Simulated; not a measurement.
# Rh8Tb4, PBE: a self-consistent calculation at fixed positions

Program: an electronic-structure code (development build), plane waves with its own PAW datasets. The cell is strained, with displaced atoms. It was generated, and needn't be a real material.

## Input

Lengths are in Å, energies in eV and positions fractional. Keys for the starting density, mixing and convergence are left out.

```yaml
crystal:
  lattice:
    - [-3.842964, 7.606582, 3.793785]
    - [3.807168, -0.015911, 3.789811]
    - [3.801968, 3.788149, -0.010711]
  atoms:
    - { symbol: Rh, position: [0.308662, 0.929761, 0.624842] }
    - { symbol: Rh, position: [0.804061, 0.440662, 0.623541] }
    - { symbol: Rh, position: [0.056163, 0.698627, 0.613644] }
    - { symbol: Rh, position: [0.56513, 0.164766, 0.636931] }
    - { symbol: Rh, position: [0.316437, 0.913124, 0.145537] }
    - { symbol: Rh, position: [0.803503, 0.435176, 0.128459] }
    - { symbol: Rh, position: [0.312755, 0.451718, 0.620556] }
    - { symbol: Rh, position: [0.805676, 0.919764, 0.64136] }
    - { symbol: Tb, position: [0.993782, 0.999577, 0.014318] }
    - { symbol: Tb, position: [0.498991, 0.517972, 0.998264] }
    - { symbol: Tb, position: [0.120174, 0.371352, 0.233839] }
    - { symbol: Tb, position: [0.631443, 0.894336, 0.243854] }
kpoints:
  mp_grid: { grid: [2, 4, 4], shift: [0.0, 0.5, 0.0] }
magnetization:
  spin_polarized: false
scf:
  occupations: { method: fermi_dirac }
  lower_state_search: "off"
hamiltonian:
  pseudopotentials: { kind: paw }
  xc: pbe
basis:
  ecutwfc: 420
```

## Result

- Free energy: -90985.4198 eV per cell, -7582.1183 eV per atom (its zero depends on the PAW datasets)
- Energy extrapolated to zero smearing: -90983.7370 eV per cell
- Valence electrons: 212
- k-points at the start of the run: 16
- Spin: not polarised

Electrons near each atom are the smooth valence density's integral over a sphere (radii in Å: Rh 1.40, Tb 1.40). The spheres may overlap, only waves up to 11 Å⁻¹ are summed, and the values aren't ionic charges.

| Atom | Electrons |
|---|---|
| Rh 1 | 16.30 |
| Rh 2 | 16.34 |
| Rh 3 | 16.31 |
| Rh 4 | 16.32 |
| Rh 5 | 16.33 |
| Rh 6 | 16.34 |
| Rh 7 | 16.30 |
| Rh 8 | 16.38 |
| Tb 9 | 16.92 |
| Tb 10 | 16.94 |
| Tb 11 | 16.91 |
| Tb 12 | 16.96 |

Long-wave Fourier components of the smooth valence density, as its integral over the cell times exp(-iG·r), in electrons:

| h k l | d, Å | Re | Im |
|---|---|---|---|
| 1 0 0 | 8.804 | -1.10 | 3.20 |
| 0 1 1 | 4.583 | -3.53 | -2.97 |
| 0 1 0 | 4.582 | 1.88 | 6.48 |
| 1 0 1 | 4.580 | -2.16 | -0.33 |
| 2 0 0 | 4.402 | -11.7 | 7.92 |
| 1 -1 0 | 4.399 | -11.7 | -5.05 |
| 0 0 1 | 4.391 | -7.85 | 7.21 |
| 1 1 1 | 4.374 | -9.43 | -11.6 |
| 1 -1 -1 | 3.813 | 1.36 | 3.90 |
| 2 0 1 | 3.800 | 2.91 | -1.83 |
| 1 1 0 | 3.796 | 1.95 | 0.46 |
| 2 -1 0 | 3.502 | 7.52 | -1.90 |
| 1 0 -1 | 3.495 | 1.76 | 3.98 |
| 2 1 1 | 3.477 | 0.27 | 5.11 |

This state isn't known to be the ground state.
